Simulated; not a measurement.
# FeSn2Rb4, PBEsol: a self-consistent calculation at fixed positions

Program: an electronic-structure code (development build), plane waves with its own PAW datasets. The cell is a known structure type with other elements put in, at an estimated volume. It was generated, and needn't be a real material.

## Input

Lengths are in Å, energies in eV and positions fractional. Keys for the starting density, mixing and convergence are left out.

```yaml
crystal:
  lattice:
    - [4.467718, 0.0, 0.0]
    - [-2.233859, 3.869161, 0.0]
    - [0.0, 0.0, 14.740778]
  atoms:
    - { symbol: Fe, position: [0.0, 0.0, 0.5] }
    - { symbol: Sn, position: [0.3333, 0.6667, 0.2092] }
    - { symbol: Sn, position: [0.6667, 0.3333, 0.7908] }
    - { symbol: Rb, position: [0.3333, 0.6667, 0.8694] }
    - { symbol: Rb, position: [0.6667, 0.3333, 0.1306] }
    - { symbol: Rb, position: [0.3333, 0.6667, 0.3927] }
    - { symbol: Rb, position: [0.6667, 0.3333, 0.6073] }
kpoints:
  mp_grid: { grid: [5, 5, 2], shift: [0.0, 0.0, 0.0] }
magnetization:
  spin_polarized: false
scf:
  occupations: { method: fermi_dirac }
  lower_state_search: "off"
hamiltonian:
  pseudopotentials: { kind: paw }
  xc: pbesol
basis:
  ecutwfc: 420
```

## Result

- Free energy: -29203.0433 eV per cell, -4171.8633 eV per atom (its zero depends on the PAW datasets)
- Energy extrapolated to zero smearing: -29202.7303 eV per cell
- Valence electrons: 80
- k-points at the start of the run: 18
- Spin: not polarised

Electrons near each atom are the smooth valence density's integral over a sphere (radii in Å: Fe 1.40, Sn 1.40, Rb 1.40). The spheres may overlap, only waves up to 11 Å⁻¹ are summed, and the values aren't ionic charges.

| Atom | Electrons |
|---|---|
| Fe 1 | 15.21 |
| Sn 2 | 12.34 |
| Sn 3 | 12.34 |
| Rb 4 | 7.63 |
| Rb 5 | 7.63 |
| Rb 6 | 7.59 |
| Rb 7 | 7.59 |

Long-wave Fourier components of the smooth valence density, as its integral over the cell times exp(-iG·r), in electrons:

| h k l | d, Å | Re | Im |
|---|---|---|---|
| 0 0 1 | 14.741 | -10.6 | 0.00 |
| 0 0 2 | 7.370 | -4.71 | 0.00 |
| 0 0 3 | 4.914 | -34.0 | 0.00 |
| 0 1 0 | 3.869 | -7.55 | 0.00 |
| 1 0 0 | 3.869 | -7.55 | 0.00 |
| 1 -1 0 | 3.869 | -7.57 | 0.00 |
| 0 1 1 | 3.742 | 0.50 | 0.00 |
| 0 1 -1 | 3.742 | -29.9 | 0.00 |
| 1 0 1 | 3.742 | -29.9 | 0.00 |
| 1 0 -1 | 3.742 | 0.50 | 0.00 |
| 1 -1 1 | 3.742 | 0.50 | 0.00 |
| 1 -1 -1 | 3.742 | -29.9 | 0.00 |
| 0 0 4 | 3.685 | 3.03 | 0.00 |
| 0 1 2 | 3.426 | 10.6 | 0.00 |

This state isn't known to be the ground state.
